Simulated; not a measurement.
# Cd2Cu2F8, PBE: a self-consistent calculation at fixed positions

Program: an electronic-structure code (development build), plane waves with its own PAW datasets. The cell is a slab in vacuum. It was generated, and needn't be a real material.

## Input

Lengths are in Å, energies in eV and positions fractional. Keys for the starting density, mixing and convergence are left out.

```yaml
crystal:
  lattice:
    - [5.29174, 0.0, 0.0]
    - [2.68179, 5.719911, 0.0]
    - [0.0, 0.0, 19.64915477]
  atoms:
    - { symbol: Cd, position: [0.256716, 0.520687, 0.40200998] }
    - { symbol: Cd, position: [0.569502, 0.736449, 0.51859977] }
    - { symbol: Cu, position: [0.942258, 0.138615, 0.46524048] }
    - { symbol: Cu, position: [0.320997, 0.376841, 0.58409985] }
    - { symbol: F, position: [0.155888, 0.056588, 0.5361994] }
    - { symbol: F, position: [0.411692, 0.839712, 0.43464923] }
    - { symbol: F, position: [0.857407, 0.906703, 0.44808195] }
    - { symbol: F, position: [0.639695, 0.097114, 0.58121327] }
    - { symbol: F, position: [0.442194, 0.481156, 0.5161318] }
    - { symbol: F, position: [0.689475, 0.252565, 0.40024627] }
    - { symbol: F, position: [0.020299, 0.643016, 0.59975373] }
    - { symbol: F, position: [0.986849, 0.437876, 0.47809029] }
kpoints:
  mp_grid: { grid: [4, 3, 1], shift: [0.0, 0.0, 0.0] }
magnetization:
  spin_polarized: false
scf:
  occupations: { method: fermi_dirac }
hamiltonian:
  pseudopotentials: { kind: paw }
  xc: pbe
basis:
  ecutwfc: 420
efield:
  axis: 3
  dipole_correction: true
  amplitude: 0.23
```

## Result

- Free energy: -36219.7134 eV per cell, -3018.3095 eV per atom (its zero depends on the PAW datasets)
- Energy extrapolated to zero smearing: -36219.5855 eV per cell
- Valence electrons: 134
- k-points at the start of the run: 7
- Spin: not polarised

Electrons near each atom are the smooth valence density's integral over a sphere (radii in Å: Cd 1.40, Cu 1.40, F 0.96). The spheres may overlap, only waves up to 11 Å⁻¹ are summed, and the values aren't ionic charges.

| Atom | Electrons |
|---|---|
| Cd 1 | 18.44 |
| Cd 2 | 19.02 |
| Cu 3 | 20.00 |
| Cu 4 | 19.45 |
| F 5 | 6.74 |
| F 6 | 6.77 |
| F 7 | 6.71 |
| F 8 | 6.64 |
| F 9 | 6.82 |
| F 10 | 6.72 |
| F 11 | 6.66 |
| F 12 | 6.68 |

Long-wave Fourier components of the smooth valence density, as its integral over the cell times exp(-iG·r), in electrons:

| h k l | d, Å | Re | Im |
|---|---|---|---|
| 0 0 1 | 19.649 | -121 | -3.94 |
| 0 0 2 | 9.825 | 88.1 | 6.14 |
| 0 0 3 | 6.550 | -45.6 | -5.96 |
| 0 1 0 | 5.720 | -15.9 | -7.07 |
| 0 1 1 | 5.492 | 12.9 | 5.34 |
| 0 1 -1 | 5.492 | 10.8 | 5.67 |
| 0 1 2 | 4.943 | -3.32 | 0.36 |
| 0 1 -2 | 4.943 | 0.34 | -3.00 |
| 0 0 4 | 4.912 | 7.21 | 4.18 |
| 1 1 0 | 4.814 | 10.5 | 16.4 |
| 1 0 0 | 4.791 | -4.90 | -13.9 |
| 1 1 1 | 4.676 | -13.2 | -21.9 |
| 1 1 -1 | 4.676 | -6.43 | 2.69 |
| 1 0 1 | 4.655 | 5.94 | 5.60 |

This state isn't known to be the ground state.
